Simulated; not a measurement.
# Zn10C4, r2SCAN: a self-consistent calculation at fixed positions

Program: an electronic-structure code (development build), plane waves with its own PAW datasets. The cell is a slab in vacuum. It was generated, and needn't be a real material.

## Input

Lengths are in Å, energies in eV and positions fractional. Keys for the starting density, mixing and convergence are left out.

```yaml
crystal:
  lattice:
    - [5.365985, 0.0, 0.0]
    - [-0.873936, 9.48336, 0.0]
    - [0.0, 0.0, 19.50942878]
  atoms:
    - { symbol: Zn, position: [0.618943, 0.147709, 0.55976759] }
    - { symbol: Zn, position: [0.951013, 0.312592, 0.46641234] }
    - { symbol: Zn, position: [0.442962, 0.236599, 0.43568677] }
    - { symbol: Zn, position: [0.105717, 0.079274, 0.52901506] }
    - { symbol: Zn, position: [0.741053, 0.855472, 0.54026348] }
    - { symbol: Zn, position: [0.813814, 0.611469, 0.48663375] }
    - { symbol: Zn, position: [0.320141, 0.539931, 0.45732031] }
    - { symbol: Zn, position: [0.239172, 0.784625, 0.50991004] }
    - { symbol: Zn, position: [0.754166, 0.039739, 0.4360559] }
    - { symbol: Zn, position: [0.317308, 0.356816, 0.56431323] }
    - { symbol: C, position: [0.926786, 0.828091, 0.44237383] }
    - { symbol: C, position: [0.601137, 0.410508, 0.49121159] }
    - { symbol: C, position: [0.12481, 0.55991, 0.55748017] }
    - { symbol: C, position: [0.461405, 0.985944, 0.50449286] }
kpoints:
  mp_grid: { grid: [4, 2, 1], shift: [0.5, 0.5, 0.0] }
magnetization:
  spin_polarized: false
scf:
  occupations: { method: fermi_dirac, width: 0.0127 }
  lower_state_search: "off"
hamiltonian:
  pseudopotentials: { kind: paw }
  xc: r2scan
efield:
  axis: 3
  dipole_correction: true
basis:
  ecutwfc: 500
```

## Result

- Free energy: -34244.3228 eV per cell, -2446.0231 eV per atom (its zero depends on the PAW datasets)
- Energy extrapolated to zero smearing: -34244.3218 eV per cell
- Valence electrons: 136
- k-points at the start of the run: 4
- Spin: not polarised

Electrons near each atom are the smooth valence density's integral over a sphere (radii in Å: Zn 1.40, C 1.06). The spheres may overlap, only waves up to 11 Å⁻¹ are summed, and the values aren't ionic charges.

| Atom | Electrons |
|---|---|
| Zn 1 | 11.24 |
| Zn 2 | 11.12 |
| Zn 3 | 11.16 |
| Zn 4 | 11.15 |
| Zn 5 | 11.28 |
| Zn 6 | 11.32 |
| Zn 7 | 11.25 |
| Zn 8 | 11.28 |
| Zn 9 | 11.30 |
| Zn 10 | 11.21 |
| C 11 | 3.34 |
| C 12 | 3.57 |
| C 13 | 3.29 |
| C 14 | 3.61 |

Long-wave Fourier components of the smooth valence density, as its integral over the cell times exp(-iG·r), in electrons:

| h k l | d, Å | Re | Im |
|---|---|---|---|
| 0 0 1 | 19.509 | -129 | -1.16 |
| 0 0 2 | 9.755 | 109 | 2.05 |
| 0 1 0 | 9.483 | 5.95 | -14.9 |
| 0 1 1 | 8.529 | -6.17 | 14.3 |
| 0 1 -1 | 8.529 | -4.41 | 11.1 |
| 0 1 2 | 6.800 | 5.27 | -10.5 |
| 0 1 -2 | 6.800 | 1.67 | -2.93 |
| 0 0 3 | 6.503 | -81.7 | -2.48 |
| 0 1 3 | 5.363 | -3.73 | 5.35 |
| 0 1 -3 | 5.363 | 1.87 | -8.59 |
| 1 0 0 | 5.343 | -3.96 | 1.55 |
| 1 0 1 | 5.154 | 6.39 | -2.14 |
| 1 0 -1 | 5.154 | -0.63 | -0.58 |
| 0 0 4 | 4.877 | 51.2 | 2.39 |

This state isn't known to be the ground state.
